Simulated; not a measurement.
# Rb2Cu2Se8Tm4, r2SCAN: a self-consistent calculation at fixed positions

Program: an electronic-structure code (development build), plane waves with its own PAW datasets. The cell is a known structure type with other elements put in, then strained and with its atoms displaced. It was generated, and needn't be a real material.

## Input

Lengths are in Å, energies in eV and positions fractional. Keys for the starting density, mixing and convergence are left out.

```yaml
crystal:
  lattice:
    - [4.107196, -0.004771, 0.001188]
    - [2.061763, -7.021076, -0.002245]
    - [-0.004117, -0.00575, -14.2658]
  atoms:
    - { symbol: Rb, position: [0.111857, 0.761001, 0.749758] }
    - { symbol: Rb, position: [0.906388, 0.209593, 0.254628] }
    - { symbol: Cu, position: [0.868512, 0.318794, 0.739768] }
    - { symbol: Cu, position: [0.133697, 0.668839, 0.250339] }
    - { symbol: Se, position: [0.021653, 0.997022, 0.006307] }
    - { symbol: Se, position: [0.998388, 0.00951, 0.503922] }
    - { symbol: Tm, position: [0.392955, 0.26032, 0.932507] }
    - { symbol: Tm, position: [0.631956, 0.726718, 0.432921] }
    - { symbol: Tm, position: [0.642338, 0.732804, 0.069368] }
    - { symbol: Tm, position: [0.374338, 0.280093, 0.573457] }
    - { symbol: Se, position: [0.465303, 0.130593, 0.743659] }
    - { symbol: Se, position: [0.605261, 0.855889, 0.249068] }
    - { symbol: Se, position: [0.248943, 0.463232, 0.381052] }
    - { symbol: Se, position: [0.723644, 0.530068, 0.889298] }
    - { symbol: Se, position: [0.739759, 0.521113, 0.615638] }
    - { symbol: Se, position: [0.260065, 0.474512, 0.10861] }
kpoints:
  mp_grid: { grid: [5, 3, 2], shift: [0.5, 0.5, 0.5] }
magnetization:
  spin_polarized: false
scf:
  occupations: { method: fermi_dirac, width: 0.0254 }
  lower_state_search: standard
hamiltonian:
  pseudopotentials: { kind: paw }
  xc: r2scan
basis:
  ecutwfc: 500
```

## Result

- Free energy: -115355.0943 eV per cell, -7209.6934 eV per atom (its zero depends on the PAW datasets)
- Energy extrapolated to zero smearing: -115355.0157 eV per cell
- Valence electrons: 276
- k-points at the start of the run: 15
- Spin: not polarised

Electrons near each atom are the smooth valence density's integral over a sphere (radii in Å: Rb 1.40, Cu 1.40, Se 1.40, Tm 1.40). The spheres may overlap, only waves up to 11 Å⁻¹ are summed, and the values aren't ionic charges.

| Atom | Electrons |
|---|---|
| Rb 1 | 7.53 |
| Rb 2 | 7.50 |
| Cu 3 | 18.67 |
| Cu 4 | 18.74 |
| Se 5 | 15.08 |
| Se 6 | 15.03 |
| Tm 7 | 20.75 |
| Tm 8 | 20.76 |
| Tm 9 | 20.83 |
| Tm 10 | 20.89 |
| Se 11 | 15.23 |
| Se 12 | 15.29 |
| Se 13 | 15.16 |
| Se 14 | 15.13 |
| Se 15 | 15.28 |
| Se 16 | 15.15 |

Long-wave Fourier components of the smooth valence density, as its integral over the cell times exp(-iG·r), in electrons:

| h k l | d, Å | Re | Im |
|---|---|---|---|
| 0 0 1 | 14.266 | -0.83 | 0.21 |
| 0 0 2 | 7.133 | 11.8 | -6.35 |
| 0 1 0 | 7.019 | -33.9 | -1.15 |
| 0 1 1 | 6.300 | 69.0 | 3.99 |
| 0 1 -1 | 6.296 | -64.8 | 3.06 |
| 0 1 2 | 5.005 | 6.52 | -0.27 |
| 0 1 -2 | 5.001 | 11.3 | -0.19 |
| 0 0 3 | 4.755 | 9.86 | 0.40 |
| 1 1 0 | 3.944 | -27.7 | 5.19 |
| 1 0 0 | 3.939 | -20.0 | 5.94 |
| 0 1 3 | 3.938 | 21.5 | -9.24 |
| 0 1 -3 | 3.935 | -27.1 | -5.28 |
| 1 1 -1 | 3.802 | -21.2 | -3.92 |
| 1 1 1 | 3.801 | 21.1 | 7.29 |

This state isn't known to be the ground state.
